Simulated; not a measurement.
# Cl24Rh8Be, a composed functional: a self-consistent calculation at fixed positions

Program: an electronic-structure code (development build), plane waves with its own PAW datasets. The cell is a crystal's, with a point defect. It was generated, and needn't be a real material.

## Input

Lengths are in Å, energies in eV and positions fractional. Keys for the starting density, mixing and convergence are left out.

```yaml
crystal:
  lattice:
    - [0.798629, 5.170964, 5.442369]
    - [6.553695, -5.12017, 5.228417]
    - [4.934079, 5.107255, -5.548874]
  atoms:
    - { symbol: Cl, position: [0.111113, 0.104684, 0.012002] }
    - { symbol: Cl, position: [0.613425, 0.579309, 0.980166] }
    - { symbol: Cl, position: [0.608594, 0.120427, 0.504343] }
    - { symbol: Cl, position: [0.114698, 0.612637, 0.51804] }
    - { symbol: Cl, position: [0.876721, 0.373394, 0.491194] }
    - { symbol: Cl, position: [0.411832, 0.893919, 0.467896] }
    - { symbol: Cl, position: [0.397552, 0.390789, 0.974574] }
    - { symbol: Cl, position: [0.896836, 0.886775, 0.971167] }
    - { symbol: Cl, position: [0.087485, 0.024313, 0.318898] }
    - { symbol: Cl, position: [0.579553, 0.537669, 0.308177] }
    - { symbol: Cl, position: [0.59845, 0.024233, 0.836916] }
    - { symbol: Cl, position: [0.058667, 0.552977, 0.833563] }
    - { symbol: Cl, position: [0.790744, 0.287746, 0.866289] }
    - { symbol: Cl, position: [0.297385, 0.783014, 0.838894] }
    - { symbol: Cl, position: [0.282456, 0.278436, 0.338663] }
    - { symbol: Cl, position: [0.734892, 0.800673, 0.369296] }
    - { symbol: Cl, position: [0.963205, 0.459461, 0.163908] }
    - { symbol: Cl, position: [0.421858, 0.955229, 0.186995] }
    - { symbol: Cl, position: [0.447432, 0.467462, 0.672088] }
    - { symbol: Cl, position: [0.934815, 0.950412, 0.670019] }
    - { symbol: Cl, position: [0.225557, 0.211031, 0.658578] }
    - { symbol: Cl, position: [0.694368, 0.701101, 0.654619] }
    - { symbol: Cl, position: [0.709623, 0.206, 0.157398] }
    - { symbol: Cl, position: [0.225334, 0.720163, 0.141791] }
    - { symbol: Rh, position: [0.672557, 0.432033, 0.067197] }
    - { symbol: Rh, position: [0.170858, 0.907857, 0.064575] }
    - { symbol: Rh, position: [0.166916, 0.409955, 0.591765] }
    - { symbol: Rh, position: [0.66277, 0.920463, 0.582818] }
    - { symbol: Rh, position: [0.342853, 0.089272, 0.408773] }
    - { symbol: Rh, position: [0.83369, 0.577168, 0.395856] }
    - { symbol: Rh, position: [0.818671, 0.117658, 0.928914] }
    - { symbol: Rh, position: [0.325522, 0.592837, 0.92282] }
    - { symbol: Be, position: [0.641006, 0.29674, 0.39924] }
kpoints:
  mp_grid: { grid: [3, 2, 2], shift: [0.5, 0.5, 0.5] }
magnetization:
  spin_polarized: false
scf:
  occupations: { method: cold, width: 0.0154 }
  lower_state_search: "off"
hamiltonian:
  pseudopotentials: { kind: paw }
  xc: { exchange: { pbe: 0.26, rpw86: 0.74 }, correlation: vwn5 }
basis:
  ecutwfc: 420
```

## Result

- Free energy: -78605.2117 eV per cell, -2381.9761 eV per atom (its zero depends on the PAW datasets)
- Energy extrapolated to zero smearing: -78605.2117 eV per cell
- Valence electrons: 306
- k-points at the start of the run: 6
- Spin: not polarised

Electrons near each atom are the smooth valence density's integral over a sphere (radii in Å: Cl 1.28, Rh 1.40, Be 1.31). The spheres may overlap, only waves up to 11 Å⁻¹ are summed, and the values aren't ionic charges.

| Atom | Electrons |
|---|---|
| Cl 1 | 6.54 |
| Cl 2 | 7.19 |
| Cl 3 | 6.54 |
| Cl 4 | 6.35 |
| Cl 5 | 6.40 |
| Cl 6 | 6.64 |
| Cl 7 | 6.47 |
| Cl 8 | 6.39 |
| Cl 9 | 6.43 |
| Cl 10 | 6.58 |
| Cl 11 | 6.62 |
| Cl 12 | 6.40 |
| Cl 13 | 7.08 |
| Cl 14 | 6.46 |
| Cl 15 | 6.47 |
| Cl 16 | 6.65 |
| Cl 17 | 6.34 |
| Cl 18 | 6.57 |
| Cl 19 | 6.35 |
| Cl 20 | 6.36 |
| Cl 21 | 6.40 |
| Cl 22 | 6.25 |
| Cl 23 | 6.52 |
| Cl 24 | 6.62 |
| Rh 25 | 17.45 |
| Rh 26 | 17.08 |
| Rh 27 | 16.58 |
| Rh 28 | 17.13 |
| Rh 29 | 17.26 |
| Rh 30 | 16.60 |
| Rh 31 | 17.45 |
| Rh 32 | 17.08 |
| Be 33 | 1.69 |

Long-wave Fourier components of the smooth valence density, as its integral over the cell times exp(-iG·r), in electrons:

| h k l | d, Å | Re | Im |
|---|---|---|---|
| 0 1 0 | 9.443 | -2.47 | -2.54 |
| 0 0 1 | 8.704 | 4.66 | 0.19 |
| 1 0 0 | 7.511 | -6.20 | 2.48 |
| 0 1 -1 | 7.432 | -3.27 | 4.88 |
| 1 1 0 | 6.191 | 2.64 | -4.61 |
| 1 0 1 | 5.768 | 4.71 | 0.43 |
| 0 1 1 | 5.705 | -6.28 | -1.18 |
| 1 0 -1 | 5.608 | 5.50 | -2.99 |
| 1 -1 0 | 5.608 | -8.38 | -1.24 |
| 1 1 -1 | 5.436 | 144 | -7.52 |
| 1 -1 1 | 5.142 | -66.7 | 0.14 |
| 1 1 1 | 4.728 | 60.1 | 1.67 |
| 0 2 0 | 4.721 | 55.6 | -0.81 |
| 0 2 -1 | 4.691 | 3.53 | -0.03 |

This state isn't known to be the ground state.
